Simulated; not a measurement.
# Sm2Cr2O8, PBE: a self-consistent calculation at fixed positions

Program: an electronic-structure code (development build), plane waves with its own PAW datasets. The cell is strained, with displaced atoms. It was generated, and needn't be a real material.

## Input

Lengths are in Å, energies in eV and positions fractional. Keys for the starting density, mixing and convergence are left out.

```yaml
crystal:
  lattice:
    - [-3.627214, 3.707561, 3.231164]
    - [3.554921, -3.615845, 3.04406]
    - [3.719827, 3.708459, -3.126533]
  atoms:
    - { symbol: Sm, position: [0.00363, 0.035869, 0.016156] }
    - { symbol: Sm, position: [0.718272, 0.230941, 0.483028] }
    - { symbol: Cr, position: [0.496103, 0.469122, 0.978238] }
    - { symbol: Cr, position: [0.251945, 0.76007, 0.49083] }
    - { symbol: O, position: [0.497439, 0.313103, 0.149558] }
    - { symbol: O, position: [0.105325, 0.406936, 0.34605] }
    - { symbol: O, position: [0.104201, 0.326068, 0.786573] }
    - { symbol: O, position: [0.106732, 0.793123, 0.6914] }
    - { symbol: O, position: [0.219124, 0.924698, 0.3017] }
    - { symbol: O, position: [0.701532, 0.495045, 0.794392] }
    - { symbol: O, position: [0.596265, 0.949865, 0.68957] }
    - { symbol: O, position: [0.614441, 0.830095, 0.156185] }
kpoints:
  mp_grid: { grid: [4, 4, 4], shift: [0.0, 0.0, 0.0] }
magnetization:
  spin_polarized: false
scf:
  occupations: { method: fermi_dirac }
  lower_state_search: "off"
hamiltonian:
  pseudopotentials: { kind: paw }
  xc: pbe
basis:
  ecutwfc: 420
```

## Result

- Free energy: -27783.9825 eV per cell, -2315.3319 eV per atom (its zero depends on the PAW datasets)
- Energy extrapolated to zero smearing: -27783.2295 eV per cell
- Valence electrons: 108
- k-points at the start of the run: 36
- Spin: not polarised

Electrons near each atom are the smooth valence density's integral over a sphere (radii in Å: Sm 1.40, Cr 1.40, O 0.95). The spheres may overlap, only waves up to 11 Å⁻¹ are summed, and the values aren't ionic charges.

| Atom | Electrons |
|---|---|
| Sm 1 | 13.69 |
| Sm 2 | 13.80 |
| Cr 3 | 15.23 |
| Cr 4 | 15.98 |
| O 5 | 5.83 |
| O 6 | 5.74 |
| O 7 | 5.56 |
| O 8 | 5.63 |
| O 9 | 5.69 |
| O 10 | 5.64 |
| O 11 | 5.69 |
| O 12 | 5.62 |

Long-wave Fourier components of the smooth valence density, as its integral over the cell times exp(-iG·r), in electrons:

| h k l | d, Å | Re | Im |
|---|---|---|---|
| 0 0 1 | 5.259 | 0.10 | 0.59 |
| 1 -1 0 | 5.125 | -3.27 | -1.29 |
| 1 0 0 | 4.858 | -3.65 | -3.87 |
| 1 0 -1 | 4.805 | 1.27 | 2.23 |
| 0 1 -1 | 4.721 | -2.70 | -1.61 |
| 0 1 0 | 4.695 | 2.05 | -4.09 |
| 1 -1 1 | 3.706 | 46.5 | 0.22 |
| 1 -1 -1 | 3.636 | 45.0 | 0.85 |
| 1 1 -1 | 3.136 | -1.17 | -1.81 |
| 1 0 1 | 2.965 | -9.74 | 8.20 |
| 2 -1 0 | 2.942 | -3.59 | 8.58 |
| 1 0 -2 | 2.929 | -9.33 | -6.52 |
| 0 1 -2 | 2.927 | -6.58 | 7.85 |
| 2 -1 -1 | 2.913 | -7.26 | -4.44 |

This state isn't known to be the ground state.
